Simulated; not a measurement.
# Os3BGe8, a composed functional: a self-consistent calculation at fixed positions

Program: an electronic-structure code (development build), plane waves with its own PAW datasets. The cell is a crystal's, with a point defect. It was generated, and needn't be a real material.

## Input

Lengths are in Å, energies in eV and positions fractional. Keys for the starting density, mixing and convergence are left out.

```yaml
crystal:
  lattice:
    - [-4.084224, 4.682535, 4.367543]
    - [-0.024067, -2.337377, 4.340649]
    - [4.113558, 2.370922, -0.004499]
  atoms:
    - { symbol: Os, position: [0.008887, 0.992472, 0.999487] }
    - { symbol: Os, position: [0.491557, 0.47141, 0.45267] }
    - { symbol: Os, position: [0.10099, 0.394411, 0.63936] }
    - { symbol: B, position: [0.617358, 0.872004, 0.072119] }
    - { symbol: Ge, position: [0.349232, 0.664593, 0.027333] }
    - { symbol: Ge, position: [0.846888, 0.194143, 0.501801] }
    - { symbol: Ge, position: [0.136667, 0.872744, 0.520752] }
    - { symbol: Ge, position: [0.698994, 0.297775, 0.051448] }
    - { symbol: Ge, position: [0.308518, 0.188916, 0.146268] }
    - { symbol: Ge, position: [0.810882, 0.724417, 0.625171] }
    - { symbol: Ge, position: [0.485871, 0.006863, 0.628998] }
    - { symbol: Ge, position: [0.996839, 0.517792, 0.126981] }
kpoints:
  mp_grid: { grid: [3, 4, 4], shift: [0.0, 0.0, 0.0] }
magnetization:
  spin_polarized: false
scf:
  occupations: { method: fermi_dirac }
  lower_state_search: "off"
hamiltonian:
  pseudopotentials: { kind: paw }
  xc:
    exchange: { pbe: { weight: 1.0, kappa: 0.573, mu: 0.1132 } }
    correlation: pbe
basis:
  ecutwfc: 420
```

## Result

- Free energy: -67720.8644 eV per cell, -5643.4054 eV per atom (its zero depends on the PAW datasets)
- Energy extrapolated to zero smearing: -67720.7562 eV per cell
- Valence electrons: 163
- k-points at the start of the run: 26
- Spin: not polarised

Electrons near each atom are the smooth valence density's integral over a sphere (radii in Å: Os 1.40, B 1.15, Ge 1.40). The spheres may overlap, only waves up to 11 Å⁻¹ are summed, and the values aren't ionic charges.

| Atom | Electrons |
|---|---|
| Os 1 | 15.29 |
| Os 2 | 15.10 |
| Os 3 | 15.31 |
| B 4 | 2.42 |
| Ge 5 | 13.28 |
| Ge 6 | 13.72 |
| Ge 7 | 13.50 |
| Ge 8 | 13.34 |
| Ge 9 | 13.57 |
| Ge 10 | 13.45 |
| Ge 11 | 13.19 |
| Ge 12 | 13.56 |

Long-wave Fourier components of the smooth valence density, as its integral over the cell times exp(-iG·r), in electrons:

| h k l | d, Å | Re | Im |
|---|---|---|---|
| 1 0 0 | 7.368 | 14.1 | -6.71 |
| 0 1 0 | 4.700 | -2.89 | -10.0 |
| 0 0 1 | 4.578 | -7.24 | 0.02 |
| 1 1 0 | 4.346 | 9.62 | 0.72 |
| 1 0 -1 | 4.100 | 8.38 | -11.6 |
| 1 0 1 | 3.707 | -4.36 | -2.58 |
| 0 1 -1 | 3.702 | 8.71 | -12.7 |
| 2 0 0 | 3.684 | 13.4 | 8.01 |
| 1 1 -1 | 3.676 | 6.48 | 12.9 |
| 1 -1 0 | 3.665 | -5.65 | -4.24 |
| 2 1 0 | 3.203 | -5.03 | 4.80 |
| 2 0 -1 | 3.041 | -13.0 | 1.83 |
| 1 -1 1 | 3.032 | -11.9 | -1.32 |
| 2 1 -1 | 2.990 | -16.5 | 4.74 |

This state isn't known to be the ground state.
